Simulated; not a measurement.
# Zn2Te2N4H8, r2SCAN: a self-consistent calculation at fixed positions

Program: an electronic-structure code (development build), plane waves with its own PAW datasets. The cell is strained, with displaced atoms. It was generated, and needn't be a real material.

## Input

Lengths are in Å, energies in eV and positions fractional. Keys for the starting density, mixing and convergence are left out.

```yaml
crystal:
  lattice:
    - [4.291809, 0.04162, 0.017925]
    - [0.068073, 6.991909, 0.012737]
    - [-1.121446, 0.002135, 7.15864]
  atoms:
    - { symbol: Zn, position: [0.756793, 0.956317, 0.535193] }
    - { symbol: Zn, position: [0.223292, 0.454254, 0.44871] }
    - { symbol: Te, position: [0.800148, 0.327928, 0.632514] }
    - { symbol: Te, position: [0.233605, 0.846268, 0.371954] }
    - { symbol: "N", position: [0.818784, 0.830294, 0.811359] }
    - { symbol: "N", position: [0.168796, 0.330854, 0.18611] }
    - { symbol: H, position: [0.807366, 0.681369, 0.801236] }
    - { symbol: H, position: [0.174516, 0.196745, 0.184735] }
    - { symbol: H, position: [0.049336, 0.875413, 0.873895] }
    - { symbol: H, position: [0.93732, 0.37586, 0.116578] }
    - { symbol: "N", position: [0.621172, 0.902067, 0.930123] }
    - { symbol: "N", position: [0.374638, 0.397928, 0.074615] }
    - { symbol: H, position: [0.592648, 0.042326, 0.91847] }
    - { symbol: H, position: [0.412154, 0.543855, 0.085356] }
    - { symbol: H, position: [0.746943, 0.879806, 0.052612] }
    - { symbol: H, position: [0.238766, 0.382146, 0.942794] }
kpoints:
  mp_grid: { grid: [4, 3, 3], shift: [0.5, 0.5, 0.0] }
magnetization:
  spin_polarized: false
scf:
  occupations: { method: fermi_dirac, width: 0.0172 }
  lower_state_search: "off"
hamiltonian:
  pseudopotentials: { kind: paw }
  xc: r2scan
basis:
  ecutwfc: 500
```

## Result

- Free energy: -22310.3787 eV per cell, -1394.3987 eV per atom (its zero depends on the PAW datasets)
- Energy extrapolated to zero smearing: -22310.3787 eV per cell
- Valence electrons: 84
- k-points at the start of the run: 18
- Spin: not polarised

Electrons near each atom are the smooth valence density's integral over a sphere (radii in Å: Zn 1.40, Te 1.40, N 1.02, H 0.66). The spheres may overlap, only waves up to 11 Å⁻¹ are summed, and the values aren't ionic charges.

| Atom | Electrons |
|---|---|
| Zn 1 | 11.32 |
| Zn 2 | 11.25 |
| Te 3 | 14.21 |
| Te 4 | 14.24 |
| N 5 | 5.55 |
| N 6 | 5.68 |
| H 7 | 0.91 |
| H 8 | 1.13 |
| H 9 | 0.86 |
| H 10 | 0.85 |
| N 11 | 5.68 |
| N 12 | 5.58 |
| H 13 | 1.02 |
| H 14 | 0.93 |
| H 15 | 1.06 |
| H 16 | 0.93 |

Long-wave Fourier components of the smooth valence density, as its integral over the cell times exp(-iG·r), in electrons:

| h k l | d, Å | Re | Im |
|---|---|---|---|
| 0 0 1 | 7.163 | -24.0 | -0.80 |
| 0 1 0 | 6.991 | 1.44 | -1.09 |
| 0 1 1 | 5.012 | 2.60 | 3.19 |
| 0 1 -1 | 4.994 | -5.07 | -2.83 |
| 1 0 0 | 4.242 | 5.47 | -0.24 |
| 1 0 -1 | 3.918 | 22.1 | -1.00 |
| 1 1 0 | 3.659 | 0.37 | 12.3 |
| 1 -1 0 | 3.595 | -4.91 | 17.6 |
| 0 0 2 | 3.582 | 14.4 | 1.33 |
| 0 2 0 | 3.495 | 4.19 | 43.3 |
| 1 1 -1 | 3.442 | -11.5 | -0.72 |
| 1 0 1 | 3.431 | -36.9 | 1.22 |
| 1 -1 -1 | 3.394 | 14.1 | -2.66 |
| 0 1 2 | 3.192 | -21.4 | 10.1 |

This state isn't known to be the ground state.
